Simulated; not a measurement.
# PdSr2O3, a composed functional: a self-consistent calculation at fixed positions

Program: an electronic-structure code (development build), plane waves with its own PAW datasets. The cell matches entry 2242784 of the Crystallography Open Database, at 1.043 times its volume per atom.

## Input

Lengths are in Å, energies in eV and positions fractional. Keys for the starting density, mixing and convergence are left out.

```yaml
crystal:
  lattice:
    - [0.0, 4.03893, 0.0]
    - [3.584547, 0.0, 0.0]
    - [1.792274, 2.019465, -6.512168]
  atoms:
    - { symbol: Pd, position: [0.5, 0.0, 0.0], spin: 1.0 }
    - { symbol: Sr, position: [0.14752, 0.64752, 0.70496] }
    - { symbol: Sr, position: [0.85248, 0.35248, 0.29504] }
    - { symbol: O, position: [0.34021, 0.84021, 0.31958] }
    - { symbol: O, position: [0.65979, 0.15979, 0.68042] }
    - { symbol: O, position: [0.0, 0.0, 0.0] }
kpoints:
  mp_grid: { grid: [3, 3, 2], shift: [0, 0, 0] }
magnetization:
  spin_polarized: true
scf:
  occupations: { method: cold, width: 0.2938 }
hamiltonian:
  pseudopotentials: { kind: paw }
  xc: { exchange: pbe, correlation: pbe, exx: { coeff: 0.348 } }
basis:
  ecutwfc: 420
```

## Result

The hybrid ran on the mesh above. Its free energy and density were then corrected to a 5×5×3 mesh, by adding the change that a PBE run showed between the two meshes.

- Free energy: -15777.5899 eV per cell, -2629.5983 eV per atom (its zero depends on the PAW datasets)
- Valence electrons: 56
- k-points at the start of the run: 10
- Spin: collinear, with every site's spin moment under 0.01 μB

Electrons near each atom are the smooth valence density's integral over a sphere (radii in Å: Pd 1.40, Sr 1.40, O 0.95). The spheres may overlap, only waves up to 11 Å⁻¹ are summed, and the values aren't ionic charges.

| Atom | Electrons |
|---|---|
| Pd 1 | 17.53 |
| Sr 2 | 8.05 |
| Sr 3 | 8.05 |
| O 4 | 5.66 |
| O 5 | 5.66 |
| O 6 | 5.74 |

Long-wave Fourier components of the smooth valence density, as its integral over the cell times exp(-iG·r), in electrons:

| h k l | d, Å | Re | Im |
|---|---|---|---|
| 0 0 1 | 6.512 | 12.5 | 0.00 |
| 1 0 0 | 3.858 | -6.83 | 0.00 |
| 1 0 1 | 3.858 | -6.83 | 0.00 |
| 0 1 1 | 3.456 | 16.4 | 0.00 |
| 0 1 0 | 3.456 | 16.4 | 0.00 |
| 0 0 2 | 3.256 | 2.20 | 0.00 |
| 1 0 2 | 2.957 | -6.49 | 0.00 |
| 1 0 -1 | 2.957 | -6.49 | 0.00 |
| 0 1 2 | 2.764 | 14.3 | 0.00 |
| 0 1 -1 | 2.764 | 14.3 | 0.00 |
| 1 1 1 | 2.681 | -22.7 | 0.00 |
| 1 -1 0 | 2.681 | -22.7 | 0.00 |
| 1 1 0 | 2.479 | -0.41 | 0.00 |
| 1 1 2 | 2.479 | -0.41 | 0.00 |

This state isn't known to be the ground state.
